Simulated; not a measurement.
# PtSr2Br6, a composed functional: a self-consistent calculation at fixed positions

Program: an electronic-structure code (development build), plane waves with its own PAW datasets. The cell is a known structure type with other elements put in, then strained and with its atoms displaced. It was generated, and needn't be a real material.

## Input

Lengths are in Å, energies in eV and positions fractional. Keys for the starting density, mixing and convergence are left out.

```yaml
crystal:
  lattice:
    - [0.055602, 5.023134, 5.113893]
    - [4.984635, -0.014293, 5.183788]
    - [4.96384, 5.072233, 0.006502]
  atoms:
    - { symbol: Pt, position: [0.955064, 0.02859, 0.995828] }
    - { symbol: Sr, position: [0.272865, 0.28472, 0.236357] }
    - { symbol: Sr, position: [0.742781, 0.727691, 0.764313] }
    - { symbol: Br, position: [0.773134, 0.237574, 0.228179] }
    - { symbol: Br, position: [0.27127, 0.79572, 0.246873] }
    - { symbol: Br, position: [0.250387, 0.75421, 0.756818] }
    - { symbol: Br, position: [0.762153, 0.226302, 0.76843] }
    - { symbol: Br, position: [0.235574, 0.249904, 0.768528] }
    - { symbol: Br, position: [0.746319, 0.762564, 0.226599] }
kpoints:
  mp_grid: { grid: [3, 3, 3], shift: [0.0, 0.0, 0.0] }
magnetization:
  spin_polarized: false
scf:
  occupations: { method: fermi_dirac }
  lower_state_search: "off"
hamiltonian:
  pseudopotentials: { kind: paw }
  xc: { exchange: { rpw86: 0.66, rpbe: 0.34 }, correlation: lda }
basis:
  ecutwfc: 420
```

## Result

- Free energy: -36993.9228 eV per cell, -4110.4359 eV per atom (its zero depends on the PAW datasets)
- Energy extrapolated to zero smearing: -36993.8620 eV per cell
- Valence electrons: 80
- k-points at the start of the run: 14
- Spin: not polarised

Electrons near each atom are the smooth valence density's integral over a sphere (radii in Å: Pt 1.40, Sr 1.40, Br 1.40). The spheres may overlap, only waves up to 11 Å⁻¹ are summed, and the values aren't ionic charges.

| Atom | Electrons |
|---|---|
| Pt 1 | 17.60 |
| Sr 2 | 7.87 |
| Sr 3 | 7.87 |
| Br 4 | 6.45 |
| Br 5 | 6.14 |
| Br 6 | 6.18 |
| Br 7 | 6.60 |
| Br 8 | 6.18 |
| Br 9 | 6.24 |

Long-wave Fourier components of the smooth valence density, as its integral over the cell times exp(-iG·r), in electrons:

| h k l | d, Å | Re | Im |
|---|---|---|---|
| 0 1 0 | 5.867 | 16.0 | -2.78 |
| 1 1 1 | 5.847 | 16.3 | 2.11 |
| 0 0 1 | 5.835 | 20.1 | 0.42 |
| 1 0 0 | 5.761 | 14.2 | 4.25 |
| 1 1 0 | 5.145 | 11.5 | 0.26 |
| 1 0 1 | 5.054 | 10.7 | 7.26 |
| 0 1 1 | 4.946 | 11.1 | -3.85 |
| 0 1 -1 | 3.628 | 15.5 | -2.46 |
| 1 2 1 | 3.593 | 14.1 | -4.13 |
| 2 1 1 | 3.583 | 14.6 | 4.72 |
| 1 1 2 | 3.548 | 15.7 | 2.96 |
| 1 0 -1 | 3.539 | 15.2 | 2.81 |
| 1 -1 0 | 3.523 | 14.5 | 7.07 |
| 1 2 0 | 3.108 | 17.6 | -2.02 |

This state isn't known to be the ground state.
